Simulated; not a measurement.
# Hg4Cu4Eu4, PBE: a self-consistent calculation at fixed positions

Program: an electronic-structure code (development build), plane waves with its own PAW datasets. The cell is disordered. It was generated, and needn't be a real material.

## Input

Lengths are in Å, energies in eV and positions fractional. Keys for the starting density, mixing and convergence are left out.

```yaml
crystal:
  lattice:
    - [7.203979, -0.327744, 1.094125]
    - [-0.070047, 6.63867, -0.162067]
    - [0.085037, 0.877625, 6.637099]
  atoms:
    - { symbol: Hg, position: [0.283082, 0.028991, 0.153987] }
    - { symbol: Hg, position: [0.893765, 0.643954, 0.95626] }
    - { symbol: Hg, position: [0.081541, 0.246986, 0.413516] }
    - { symbol: Hg, position: [0.535701, 0.818524, 0.309983] }
    - { symbol: Cu, position: [0.489467, 0.51295, 0.642192] }
    - { symbol: Cu, position: [0.876419, 0.966084, 0.679582] }
    - { symbol: Cu, position: [0.130819, 0.397907, 0.788034] }
    - { symbol: Cu, position: [0.546581, 0.770693, 0.91425] }
    - { symbol: Eu, position: [0.54008, 0.387548, 0.207857] }
    - { symbol: Eu, position: [0.892675, 0.631217, 0.416667] }
    - { symbol: Eu, position: [0.359013, 0.053646, 0.644812] }
    - { symbol: Eu, position: [0.884673, 0.075421, 0.095772] }
kpoints:
  mp_grid: { grid: [3, 3, 3], shift: [0.0, 0.0, 0.5] }
magnetization:
  spin_polarized: false
scf:
  occupations: { method: fermi_dirac }
  lower_state_search: "off"
hamiltonian:
  pseudopotentials: { kind: paw }
  xc: pbe
basis:
  ecutwfc: 420
```

## Result

- Free energy: -116792.5967 eV per cell, -9732.7164 eV per atom (its zero depends on the PAW datasets)
- Energy extrapolated to zero smearing: -116790.8184 eV per cell
- Valence electrons: 224
- k-points at the start of the run: 14
- Spin: not polarised

Electrons near each atom are the smooth valence density's integral over a sphere (radii in Å: Hg 1.40, Cu 1.40, Eu 1.40). The spheres may overlap, only waves up to 11 Å⁻¹ are summed, and the values aren't ionic charges.

| Atom | Electrons |
|---|---|
| Hg 1 | 18.73 |
| Hg 2 | 18.67 |
| Hg 3 | 18.73 |
| Hg 4 | 18.76 |
| Cu 5 | 18.26 |
| Cu 6 | 18.29 |
| Cu 7 | 18.23 |
| Cu 8 | 18.31 |
| Eu 9 | 14.77 |
| Eu 10 | 14.73 |
| Eu 11 | 14.72 |
| Eu 12 | 14.80 |

Long-wave Fourier components of the smooth valence density, as its integral over the cell times exp(-iG·r), in electrons:

| h k l | d, Å | Re | Im |
|---|---|---|---|
| 1 0 0 | 7.184 | -2.46 | 3.42 |
| 0 1 0 | 6.583 | 7.79 | 11.2 |
| 0 0 1 | 6.568 | 0.44 | 2.47 |
| 1 0 1 | 5.296 | 2.91 | 20.3 |
| 1 -1 0 | 5.051 | 44.2 | 18.6 |
| 0 1 1 | 4.950 | -1.08 | 0.56 |
| 1 1 0 | 4.678 | -36.7 | -32.9 |
| 1 0 -1 | 4.497 | -3.51 | 0.57 |
| 0 1 -1 | 4.399 | 12.4 | 31.3 |
| 1 1 1 | 4.205 | -28.3 | -4.35 |
| 1 -1 1 | 4.052 | -32.8 | 8.12 |
| 1 -1 -1 | 3.958 | 10.4 | -15.8 |
| 2 0 0 | 3.592 | 49.4 | 22.0 |
| 1 1 -1 | 3.509 | 20.3 | 2.62 |

This state isn't known to be the ground state.
